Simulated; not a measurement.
# Y2Cu2As2S4, PBE: a self-consistent calculation at fixed positions

Program: an electronic-structure code (development build), plane waves with its own PAW datasets. The cell is a known structure type with other elements put in, at an estimated volume. It was generated, and needn't be a real material.

## Input

Lengths are in Å, energies in eV and positions fractional. Keys for the starting density, mixing and convergence are left out.

```yaml
crystal:
  lattice:
    - [-6.161191, 0.0, 0.0]
    - [0.0, 0.0, 3.954449]
    - [0.0, 8.357405, 1.977224]
  atoms:
    - { symbol: "Y", position: [0.75, 0.873, 0.36] }
    - { symbol: "Y", position: [0.25, 0.233, 0.64] }
    - { symbol: Cu, position: [0.751, 0.598, 0.908] }
    - { symbol: Cu, position: [0.251, 0.506, 0.092] }
    - { symbol: As, position: [0.133, 0.822, 0.46] }
    - { symbol: As, position: [0.633, 0.282, 0.54] }
    - { symbol: S, position: [0.35, 0.634, 0.832] }
    - { symbol: S, position: [0.85, 0.466, 0.168] }
    - { symbol: S, position: [0.35, 0.934, 0.232] }
    - { symbol: S, position: [0.85, 0.166, 0.768] }
kpoints:
  mp_grid: { grid: [3, 5, 2], shift: [0.5, 0.0, 0.5] }
magnetization:
  spin_polarized: false
scf:
  occupations: { method: fermi_dirac }
  lower_state_search: "off"
hamiltonian:
  pseudopotentials: { kind: paw }
  xc: pbe
basis:
  ecutwfc: 420
```

## Result

- Free energy: -34272.3260 eV per cell, -3427.2326 eV per atom (its zero depends on the PAW datasets)
- Energy extrapolated to zero smearing: -34272.2176 eV per cell
- Valence electrons: 114
- k-points at the start of the run: 15
- Spin: not polarised

Electrons near each atom are the smooth valence density's integral over a sphere (radii in Å: Y 1.40, Cu 1.40, As 1.40, S 1.32). The spheres may overlap, only waves up to 11 Å⁻¹ are summed, and the values aren't ionic charges.

| Atom | Electrons |
|---|---|
| Y 1 | 9.27 |
| Y 2 | 9.27 |
| Cu 3 | 18.47 |
| Cu 4 | 18.47 |
| As 5 | 14.44 |
| As 6 | 14.44 |
| S 7 | 5.43 |
| S 8 | 5.43 |
| S 9 | 5.36 |
| S 10 | 5.36 |

Long-wave Fourier components of the smooth valence density, as its integral over the cell times exp(-iG·r), in electrons:

| h k l | d, Å | Re | Im |
|---|---|---|---|
| 0 0 1 | 8.357 | -2.65 | 0.00 |
| 1 0 1 | 4.959 | -11.6 | -3.64 |
| 1 0 -1 | 4.959 | 11.6 | 3.64 |
| 0 0 2 | 4.179 | 19.8 | 0.00 |
| 0 1 0 | 3.848 | -21.8 | 7.33 |
| 0 1 1 | 3.848 | -21.8 | 7.33 |
| 1 0 2 | 3.458 | -29.1 | 4.93 |
| 1 0 -2 | 3.458 | 29.1 | -4.93 |
| 1 1 0 | 3.264 | 5.44 | 8.87 |
| 1 -1 0 | 3.264 | 1.08 | -10.1 |
| 1 1 1 | 3.264 | -5.45 | -8.87 |
| 1 -1 -1 | 3.264 | -1.08 | 10.1 |
| 0 1 2 | 3.225 | -39.2 | 13.3 |
| 0 1 -1 | 3.225 | -39.2 | 13.3 |

This state isn't known to be the ground state.
